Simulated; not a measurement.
# Cs2AuCl4, PBE: a self-consistent calculation at fixed positions

Program: an electronic-structure code (development build), plane waves with its own PAW datasets. The cell is a crystal's, with a point defect. It was generated, and needn't be a real material.

## Input

Lengths are in Å, energies in eV and positions fractional. Keys for the starting density, mixing and convergence are left out.

```yaml
crystal:
  lattice:
    - [7.475587, 0.027825, 0.003418]
    - [0.027825, 7.473989, -0.052102]
    - [0.002157, -0.032875, 4.687363]
  atoms:
    - { symbol: Cs, position: [0.974098, 0.496159, 0.492746] }
    - { symbol: Cs, position: [0.514527, 0.018081, 0.499169] }
    - { symbol: Au, position: [0.990206, 0.017133, 0.992043] }
    - { symbol: Cl, position: [0.219317, 0.193994, 0.942505] }
    - { symbol: Cl, position: [0.766212, 0.227445, 0.026411] }
    - { symbol: Cl, position: [0.752224, 0.777617, 0.017943] }
    - { symbol: Cl, position: [0.200297, 0.763264, 0.999521] }
kpoints:
  mp_grid: { grid: [3, 3, 4], shift: [0.0, 0.5, 0.5] }
magnetization:
  spin_polarized: false
scf:
  occupations: { method: fermi_dirac }
  lower_state_search: "off"
hamiltonian:
  pseudopotentials: { kind: paw }
  xc: pbe
basis:
  ecutwfc: 420
```

## Result

- Free energy: -28817.2734 eV per cell, -4116.7533 eV per atom (its zero depends on the PAW datasets)
- Energy extrapolated to zero smearing: -28817.2159 eV per cell
- Valence electrons: 65
- k-points at the start of the run: 18
- Spin: not polarised

Electrons near each atom are the smooth valence density's integral over a sphere (radii in Å: Cs 1.40, Au 1.40, Cl 1.28). The spheres may overlap, only waves up to 11 Å⁻¹ are summed, and the values aren't ionic charges.

| Atom | Electrons |
|---|---|
| Cs 1 | 6.69 |
| Cs 2 | 6.70 |
| Au 3 | 18.01 |
| Cl 4 | 6.37 |
| Cl 5 | 6.30 |
| Cl 6 | 6.20 |
| Cl 7 | 6.20 |

Long-wave Fourier components of the smooth valence density, as its integral over the cell times exp(-iG·r), in electrons:

| h k l | d, Å | Re | Im |
|---|---|---|---|
| 1 0 0 | 7.475 | 21.2 | 3.29 |
| 0 1 0 | 7.473 | 21.9 | -2.43 |
| 1 1 0 | 5.305 | 4.78 | -1.00 |
| 1 -1 0 | 5.266 | 4.10 | 0.91 |
| 0 0 1 | 4.687 | 25.3 | 0.91 |
| 0 1 -1 | 3.996 | 16.1 | -1.52 |
| 1 0 1 | 3.973 | 19.9 | 0.97 |
| 1 0 -1 | 3.969 | 13.9 | -0.55 |
| 0 1 1 | 3.946 | 18.7 | 0.99 |
| 2 0 0 | 3.738 | 4.95 | -1.06 |
| 0 2 0 | 3.737 | 5.22 | -5.61 |
| 1 1 -1 | 3.529 | 20.8 | -0.16 |
| 1 -1 1 | 3.519 | 21.2 | 4.81 |
| 1 1 1 | 3.497 | 22.4 | -1.47 |

This state isn't known to be the ground state.
